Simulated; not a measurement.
# Co2Nb2O8, r2SCAN: a self-consistent calculation at fixed positions

Program: an electronic-structure code (development build), plane waves with its own PAW datasets. The cell is a slab in vacuum. It was generated, and needn't be a real material.

## Input

Lengths are in Å, energies in eV and positions fractional. Keys for the starting density, mixing and convergence are left out.

```yaml
crystal:
  lattice:
    - [6.470978, 0.0, 0.0]
    - [-1.100626, -3.552109, 0.0]
    - [0.0, 0.0, 21.75796885]
  atoms:
    - { symbol: Co, position: [0.690988, 0.320058, 0.60165712] }
    - { symbol: Co, position: [0.75153, 0.860522, 0.48025957] }
    - { symbol: Nb, position: [0.367442, 0.179406, 0.47874169] }
    - { symbol: Nb, position: [0.099598, 0.016786, 0.60933854] }
    - { symbol: O, position: [0.695735, 0.330942, 0.50039687] }
    - { symbol: O, position: [0.754664, 0.884474, 0.58694001] }
    - { symbol: O, position: [0.015879, 0.503782, 0.60283414] }
    - { symbol: O, position: [0.42915, 0.728075, 0.47743265] }
    - { symbol: O, position: [0.391459, 0.182645, 0.58259201] }
    - { symbol: O, position: [0.052922, 0.050595, 0.5005193] }
    - { symbol: O, position: [0.312817, 0.15405, 0.39066147] }
    - { symbol: O, position: [0.790453, 0.908086, 0.39532713] }
kpoints:
  mp_grid: { grid: [3, 5, 1], shift: [0.0, 0.5, 0.0] }
magnetization:
  spin_polarized: false
scf:
  occupations: { method: gaussian, width: 0.0108 }
  lower_state_search: "off"
hamiltonian:
  pseudopotentials: { kind: paw }
  xc: r2scan
efield:
  axis: 3
  dipole_correction: true
basis:
  ecutwfc: 500
```

## Result

- Free energy: -23932.3710 eV per cell, -1994.3642 eV per atom (its zero depends on the PAW datasets)
- Energy extrapolated to zero smearing: -23932.3694 eV per cell
- Valence electrons: 108
- k-points at the start of the run: 8
- Spin: not polarised

Electrons near each atom are the smooth valence density's integral over a sphere (radii in Å: Co 1.39, Nb 1.40, O 0.95). The spheres may overlap, only waves up to 11 Å⁻¹ are summed, and the values aren't ionic charges.

| Atom | Electrons |
|---|---|
| Co 1 | 17.12 |
| Co 2 | 17.23 |
| Nb 3 | 12.09 |
| Nb 4 | 11.80 |
| O 5 | 5.71 |
| O 6 | 5.71 |
| O 7 | 5.85 |
| O 8 | 5.90 |
| O 9 | 5.77 |
| O 10 | 5.65 |
| O 11 | 5.42 |
| O 12 | 5.26 |

Long-wave Fourier components of the smooth valence density, as its integral over the cell times exp(-iG·r), in electrons:

| h k l | d, Å | Re | Im |
|---|---|---|---|
| 0 0 1 | 21.758 | -95.0 | 15.6 |
| 0 0 2 | 10.879 | 62.1 | -23.2 |
| 0 0 3 | 7.253 | -23.7 | 19.0 |
| 1 0 0 | 6.181 | -5.06 | 18.6 |
| 1 0 1 | 5.946 | 0.99 | -11.5 |
| 1 0 -1 | 5.946 | 11.2 | -22.4 |
| 0 0 4 | 5.439 | -4.83 | -4.83 |
| 1 0 2 | 5.374 | -0.28 | 4.11 |
| 1 0 -2 | 5.374 | -16.4 | 20.7 |
| 1 0 3 | 4.704 | 2.44 | 1.29 |
| 1 0 -3 | 4.704 | 17.6 | -14.1 |
| 0 0 5 | 4.352 | 14.6 | -13.7 |
| 1 0 4 | 4.083 | -5.92 | -3.81 |
| 1 0 -4 | 4.083 | -13.2 | 5.72 |

This state isn't known to be the ground state.
